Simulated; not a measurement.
# Sr4C6La2H2, r2SCAN: a self-consistent calculation at fixed positions

Program: an electronic-structure code (development build), plane waves with its own PAW datasets. The cell is a known structure type with other elements put in, at an estimated volume. It was generated, and needn't be a real material.

## Input

Lengths are in Å, energies in eV and positions fractional. Keys for the starting density, mixing and convergence are left out.

```yaml
crystal:
  lattice:
    - [7.594873, 0.0, 0.0]
    - [0.0, 7.594873, 0.0]
    - [0.0, 0.0, 4.175867]
  atoms:
    - { symbol: Sr, position: [0.18142, 0.68142, 0.5] }
    - { symbol: Sr, position: [0.31858, 0.18142, 0.5] }
    - { symbol: Sr, position: [0.81858, 0.31858, 0.5] }
    - { symbol: Sr, position: [0.68142, 0.81858, 0.5] }
    - { symbol: C, position: [0.63735, 0.13735, 0.0] }
    - { symbol: C, position: [0.86265, 0.63735, 0.0] }
    - { symbol: C, position: [0.36265, 0.86265, 0.0] }
    - { symbol: C, position: [0.13735, 0.36265, 0.0] }
    - { symbol: C, position: [0.0, 0.5, 0.0] }
    - { symbol: C, position: [0.5, 0.0, 0.0] }
    - { symbol: La, position: [0.0, 0.0, 0.0] }
    - { symbol: La, position: [0.5, 0.5, 0.0] }
    - { symbol: H, position: [0.0, 0.0, 0.5] }
    - { symbol: H, position: [0.5, 0.5, 0.5] }
kpoints:
  mp_grid: { grid: [3, 3, 4], shift: [0.0, 0.0, 0.5] }
magnetization:
  spin_polarized: false
scf:
  occupations: { method: fermi_dirac }
  lower_state_search: "off"
hamiltonian:
  pseudopotentials: { kind: paw }
  xc: r2scan
basis:
  ecutwfc: 500
```

## Result

- Free energy: -28291.2095 eV per cell, -2020.8007 eV per atom (its zero depends on the PAW datasets)
- Energy extrapolated to zero smearing: -28291.0814 eV per cell
- Valence electrons: 88
- k-points at the start of the run: 6
- Spin: not polarised

Electrons near each atom are the smooth valence density's integral over a sphere (radii in Å: Sr 1.40, C 1.06, La 1.40, H 0.66). The spheres may overlap, only waves up to 11 Å⁻¹ are summed, and the values aren't ionic charges.

| Atom | Electrons |
|---|---|
| Sr 1 | 8.11 |
| Sr 2 | 8.11 |
| Sr 3 | 8.11 |
| Sr 4 | 8.11 |
| C 5 | 3.80 |
| C 6 | 3.80 |
| C 7 | 3.80 |
| C 8 | 3.80 |
| C 9 | 4.12 |
| C 10 | 4.12 |
| La 11 | 8.39 |
| La 12 | 8.39 |
| H 13 | 0.73 |
| H 14 | 0.73 |

Long-wave Fourier components of the smooth valence density, as its integral over the cell times exp(-iG·r), in electrons:

| h k l | d, Å | Re | Im |
|---|---|---|---|
| 1 1 0 | 5.370 | -0.28 | 0.00 |
| 1 -1 0 | 5.370 | -0.28 | 0.00 |
| 0 0 1 | 4.176 | 3.43 | 0.00 |
| 0 2 0 | 3.797 | 1.47 | 0.00 |
| 2 0 0 | 3.797 | 1.47 | 0.00 |
| 1 2 0 | 3.397 | -6.23 | 0.00 |
| 1 -2 0 | 3.397 | 6.23 | 0.00 |
| 2 1 0 | 3.397 | 6.23 | 0.00 |
| 2 -1 0 | 3.397 | -6.23 | 0.00 |
| 1 1 1 | 3.297 | 1.68 | 0.00 |
| 1 1 -1 | 3.297 | 1.68 | 0.00 |
| 1 -1 1 | 3.297 | 1.68 | 0.00 |
| 1 -1 -1 | 3.297 | 1.68 | 0.00 |
| 0 2 1 | 2.809 | 19.4 | 0.00 |

This state isn't known to be the ground state.
